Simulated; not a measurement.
# Cu4S8Y4, r2SCAN: a self-consistent calculation at fixed positions

Program: an electronic-structure code (development build), plane waves with its own PAW datasets. The cell is a slab in vacuum. It was generated, and needn't be a real material.

## Input

Lengths are in Å, energies in eV and positions fractional. Keys for the starting density, mixing and convergence are left out.

```yaml
crystal:
  lattice:
    - [13.016955, 0.0, 0.0]
    - [-0.026173, 3.863942, 0.0]
    - [0.0, 0.0, 22.56762737]
  atoms:
    - { symbol: Cu, position: [0.444945, 0.219818, 0.48422587] }
    - { symbol: Cu, position: [0.049508, 0.724395, 0.62335429] }
    - { symbol: Cu, position: [0.9265, 0.301193, 0.4139167] }
    - { symbol: Cu, position: [0.552419, 0.751586, 0.54434564] }
    - { symbol: S, position: [0.448755, 0.190236, 0.59103689] }
    - { symbol: S, position: [0.044791, 0.780247, 0.44600088] }
    - { symbol: S, position: [0.957031, 0.18872, 0.58282557] }
    - { symbol: S, position: [0.537213, 0.739755, 0.4384756] }
    - { symbol: "Y", position: [0.136456, 0.205211, 0.50932876] }
    - { symbol: "Y", position: [0.368083, 0.710285, 0.37922919] }
    - { symbol: "Y", position: [0.640031, 0.293172, 0.37664571] }
    - { symbol: "Y", position: [0.846917, 0.695735, 0.51301511] }
    - { symbol: S, position: [0.296701, 0.234736, 0.43985511] }
    - { symbol: S, position: [0.189442, 0.726188, 0.57326699] }
    - { symbol: S, position: [0.79511, 0.262767, 0.44773272] }
    - { symbol: S, position: [0.692801, 0.675336, 0.5891537] }
kpoints:
  mp_grid: { grid: [2, 5, 1], shift: [0.0, 0.0, 0.0] }
magnetization:
  spin_polarized: false
scf:
  occupations: { method: fermi_dirac, width: 0.0359 }
  lower_state_search: "off"
hamiltonian:
  pseudopotentials: { kind: paw }
  xc: r2scan
efield:
  axis: 3
  dipole_correction: true
basis:
  ecutwfc: 500
```

## Result

- Free energy: -49220.8629 eV per cell, -3076.3039 eV per atom (its zero depends on the PAW datasets)
- Energy extrapolated to zero smearing: -49220.8364 eV per cell
- Valence electrons: 168
- k-points at the start of the run: 6
- Spin: not polarised

Electrons near each atom are the smooth valence density's integral over a sphere (radii in Å: Cu 1.40, S 1.32, Y 1.40). The spheres may overlap, only waves up to 11 Å⁻¹ are summed, and the values aren't ionic charges.

| Atom | Electrons |
|---|---|
| Cu 1 | 18.67 |
| Cu 2 | 18.45 |
| Cu 3 | 18.90 |
| Cu 4 | 18.63 |
| S 5 | 5.02 |
| S 6 | 5.44 |
| S 7 | 5.37 |
| S 8 | 5.54 |
| Y 9 | 9.05 |
| Y 10 | 8.93 |
| Y 11 | 8.79 |
| Y 12 | 8.97 |
| S 13 | 5.63 |
| S 14 | 5.55 |
| S 15 | 6.10 |
| S 16 | 5.27 |

Long-wave Fourier components of the smooth valence density, as its integral over the cell times exp(-iG·r), in electrons:

| h k l | d, Å | Re | Im |
|---|---|---|---|
| 0 0 1 | 22.568 | -146 | -2.83 |
| 1 0 0 | 13.017 | -1.65 | 2.87 |
| 0 0 2 | 11.284 | 92.4 | 4.13 |
| 1 0 1 | 11.275 | 9.56 | 8.10 |
| 1 0 -1 | 11.275 | -1.42 | -13.6 |
| 1 0 2 | 8.526 | -18.2 | -9.59 |
| 1 0 -2 | 8.526 | -3.07 | 13.8 |
| 0 0 3 | 7.522 | -31.9 | -4.27 |
| 1 0 3 | 6.513 | 23.8 | 0.06 |
| 1 0 -3 | 6.513 | 13.9 | -1.13 |
| 2 0 0 | 6.508 | 47.4 | 3.22 |
| 2 0 1 | 6.253 | -22.3 | 3.87 |
| 2 0 -1 | 6.253 | -60.1 | -13.0 |
| 0 0 4 | 5.642 | -11.1 | 4.25 |

This state isn't known to be the ground state.
